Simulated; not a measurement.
# F6ZnB, Hartree-Fock: a self-consistent calculation at fixed positions

Program: an electronic-structure code (development build), plane waves with its own PAW datasets. The cell is a known structure type with other elements put in, at an estimated volume. It was generated, and needn't be a real material.

## Input

Lengths are in Å, energies in eV and positions fractional. Keys for the starting density, mixing and convergence are left out.

```yaml
crystal:
  lattice:
    - [4.845726, 0.0, 0.0]
    - [-2.354935, 4.287146, 0.0]
    - [0.064073, -2.556717, 4.578355]
  atoms:
    - { symbol: F, position: [0.2508, 0.8537, 0.7367] }
    - { symbol: F, position: [0.7492, 0.1463, 0.2633] }
    - { symbol: F, position: [0.5758, 0.4399, 0.7232] }
    - { symbol: F, position: [0.4242, 0.5601, 0.2768] }
    - { symbol: F, position: [0.8644, 0.1243, 0.7376] }
    - { symbol: F, position: [0.1356, 0.8757, 0.2624] }
    - { symbol: Zn, position: [0.0, 0.0, 0.0] }
    - { symbol: B, position: [0.5, 0.0, 0.5] }
kpoints:
  mp_grid: { grid: [3, 3, 2], shift: [0, 0, 0] }
magnetization:
  spin_polarized: false
scf:
  occupations: { method: gaussian, width: 0.0173 }
hamiltonian:
  pseudopotentials: { kind: paw }
  xc: hf
basis:
  ecutwfc: 420
```

## Result

The hybrid ran on the mesh above. Its free energy and density were then corrected to a 5×5×4 mesh, by adding the change that a PBE run showed between the two meshes.

- Free energy: -8221.6132 eV per cell, -1027.7017 eV per atom (its zero depends on the PAW datasets)
- Valence electrons: 57
- k-points at the start of the run: 10
- Spin: not polarised

Electrons near each atom are the smooth valence density's integral over a sphere (radii in Å: F 0.96, Zn 1.40, B 1.15). The spheres may overlap, only waves up to 11 Å⁻¹ are summed, and the values aren't ionic charges.

| Atom | Electrons |
|---|---|
| F 1 | 6.71 |
| F 2 | 6.71 |
| F 3 | 6.77 |
| F 4 | 6.77 |
| F 5 | 6.70 |
| F 6 | 6.70 |
| Zn 7 | 11.35 |
| B 8 | 2.06 |

Long-wave Fourier components of the smooth valence density, as its integral over the cell times exp(-iG·r), in electrons:

| h k l | d, Å | Re | Im |
|---|---|---|---|
| 0 0 1 | 4.578 | 3.98 | 0.00 |
| 1 0 0 | 4.114 | 5.01 | 0.00 |
| 1 -1 0 | 4.021 | 5.67 | 0.00 |
| 0 1 -1 | 4.010 | 5.28 | 0.00 |
| 0 1 0 | 3.743 | 14.6 | 0.00 |
| 1 -1 1 | 3.557 | 13.7 | 0.00 |
| 1 0 -1 | 3.527 | 13.5 | 0.00 |
| 1 0 1 | 2.740 | 7.39 | 0.00 |
| 1 -1 -1 | 2.672 | 4.18 | 0.00 |
| 0 1 -2 | 2.596 | 5.04 | 0.00 |
| 1 1 -1 | 2.473 | -1.10 | 0.00 |
| 1 -2 1 | 2.442 | -8.16 | 0.00 |
| 2 -1 0 | 2.422 | -7.62 | 0.00 |
| 0 1 1 | 2.384 | 10.1 | 0.00 |

This state isn't known to be the ground state.
